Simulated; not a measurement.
# SeRb2Cl6, r2SCAN: a self-consistent calculation at fixed positions

Program: an electronic-structure code (development build), plane waves with its own PAW datasets. The cell is a slab in vacuum. It was generated, and needn't be a real material.

## Input

Lengths are in Å, energies in eV and positions fractional. Keys for the starting density, mixing and convergence are left out.

```yaml
crystal:
  lattice:
    - [7.111867, 0.0, 0.0]
    - [3.187116, -6.089864, 0.0]
    - [0.0, 0.0, 16.182019]
  atoms:
    - { symbol: Se, position: [0.116303, 0.205122, 0.173456] }
    - { symbol: Rb, position: [0.42717, 0.539152, 0.258044] }
    - { symbol: Rb, position: [0.809897, 0.83786, 0.08439] }
    - { symbol: Cl, position: [0.310708, 0.32639, 0.090589] }
    - { symbol: Cl, position: [0.422751, 0.059737, 0.255483] }
    - { symbol: Cl, position: [0.94657, 0.030495, 0.272142] }
    - { symbol: Cl, position: [0.811716, 0.35145, 0.085353] }
    - { symbol: Cl, position: [0.929907, 0.527991, 0.254628] }
    - { symbol: Cl, position: [0.294748, 0.870333, 0.086304] }
kpoints:
  mp_grid: { grid: [3, 3, 1], shift: [0.0, 0.5, 0.0] }
magnetization:
  spin_polarized: false
scf:
  occupations: { method: cold, width: 0.0363 }
  lower_state_search: "off"
hamiltonian:
  pseudopotentials: { kind: paw }
  xc: r2scan
basis:
  ecutwfc: 500
```

## Result

- Free energy: -18546.2789 eV per cell, -2060.6977 eV per atom (its zero depends on the PAW datasets)
- Energy extrapolated to zero smearing: -18546.2789 eV per cell
- Valence electrons: 76
- k-points at the start of the run: 5
- Spin: not polarised

Electrons near each atom are the smooth valence density's integral over a sphere (radii in Å: Se 1.40, Rb 1.40, Cl 1.28). The spheres may overlap, only waves up to 11 Å⁻¹ are summed, and the values aren't ionic charges.

| Atom | Electrons |
|---|---|
| Se 1 | 14.82 |
| Rb 2 | 7.44 |
| Rb 3 | 7.44 |
| Cl 4 | 6.20 |
| Cl 5 | 6.21 |
| Cl 6 | 6.15 |
| Cl 7 | 6.20 |
| Cl 8 | 6.19 |
| Cl 9 | 6.18 |

Long-wave Fourier components of the smooth valence density, as the integral over the cell of the density times exp(-iG·r), in electrons:

| h k l | d, Å | Re | Im |
|---|---|---|---|
| 0 0 1 | 16.182 | 30.4 | -58.2 |
| 0 0 2 | 8.091 | -22.7 | -32.8 |
| 1 0 0 | 6.301 | 11.1 | -10.1 |
| 0 1 0 | 6.090 | 4.22 | -13.9 |
| 1 1 0 | 5.978 | -6.83 | -12.7 |
| 1 0 1 | 5.872 | -4.22 | -12.7 |
| 1 0 -1 | 5.872 | 14.6 | 5.43 |
| 0 1 1 | 5.700 | -9.81 | -8.60 |
| 0 1 -1 | 5.700 | 14.9 | -2.83 |
| 1 1 1 | 5.608 | -15.9 | -0.79 |
| 1 1 -1 | 5.608 | 5.81 | -11.3 |
| 0 0 3 | 5.394 | -10.6 | 1.20 |
| 1 0 2 | 4.971 | -11.4 | -0.85 |
| 1 0 -2 | 4.971 | 2.56 | 15.0 |

This state isn't known to be the ground state.
